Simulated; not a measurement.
# N, PBE: a self-consistent calculation at fixed positions

Program: an electronic-structure code (development build), plane waves with its own PAW datasets. The system is an isolated atom, molecule or cluster in a periodic box.

## Input

Lengths are in Å, energies in eV and positions fractional. Keys for the starting density, mixing and convergence are left out.

```yaml
crystal:
  lattice:
    - [9.852477, 0.0, 0.0]
    - [0.0, 9.59768, 0.0]
    - [0.0, 0.0, 9.705468]
  atoms:
    - { symbol: "N", position: [0.5, 0.5, 0.5], spin: 3.0 }
kpoints:
  mp_grid: { grid: [1, 1, 1], shift: [0.0, 0.0, 0.0] }
magnetization:
  spin_polarized: true
scf:
  occupations: { method: fermi_dirac }
hamiltonian:
  pseudopotentials: { kind: paw }
  xc: pbe
basis:
  ecutwfc: 420
```

## Result

- Free energy: -378.7297 eV per cell, -378.7297 eV per atom (its zero depends on the PAW datasets)
- Energy extrapolated to zero smearing: -378.7297 eV per cell
- Valence electrons: 5
- k-points at the start of the run: 1
- Spin: collinear
- Total spin moment of the cell: about 3.0 μB

Electrons near each atom are the smooth valence density's integral over a sphere (radii in Å: N 1.02). The spheres may overlap, only waves up to 11 Å⁻¹ are summed, and the values aren't ionic charges. The spin moments are the program's own, from other spheres that don't overlap.

| Atom | Electrons | Spin moment, μB |
|---|---|---|
| N 1 | 4.03 | 3.00 |

Long-wave Fourier components of the smooth valence density, as its integral over the cell times exp(-iG·r), in electrons:

| h k l | d, Å | Re | Im |
|---|---|---|---|
| 1 0 0 | 9.852 | -4.77 | 0.00 |
| 0 0 1 | 9.706 | -4.77 | 0.00 |
| 0 1 0 | 9.598 | -4.76 | 0.00 |
| 1 0 1 | 6.914 | 4.55 | 0.00 |
| 1 0 -1 | 6.914 | 4.55 | 0.00 |
| 1 1 0 | 6.875 | 4.55 | 0.00 |
| 1 -1 0 | 6.875 | 4.55 | 0.00 |
| 0 1 1 | 6.824 | 4.54 | 0.00 |
| 0 1 -1 | 6.824 | 4.54 | 0.00 |
| 1 1 1 | 5.610 | -4.34 | 0.00 |
| 1 1 -1 | 5.610 | -4.34 | 0.00 |
| 1 -1 1 | 5.610 | -4.34 | 0.00 |
| 1 -1 -1 | 5.610 | -4.34 | 0.00 |
| 2 0 0 | 4.926 | 4.17 | 0.00 |

This state isn't known to be the ground state.
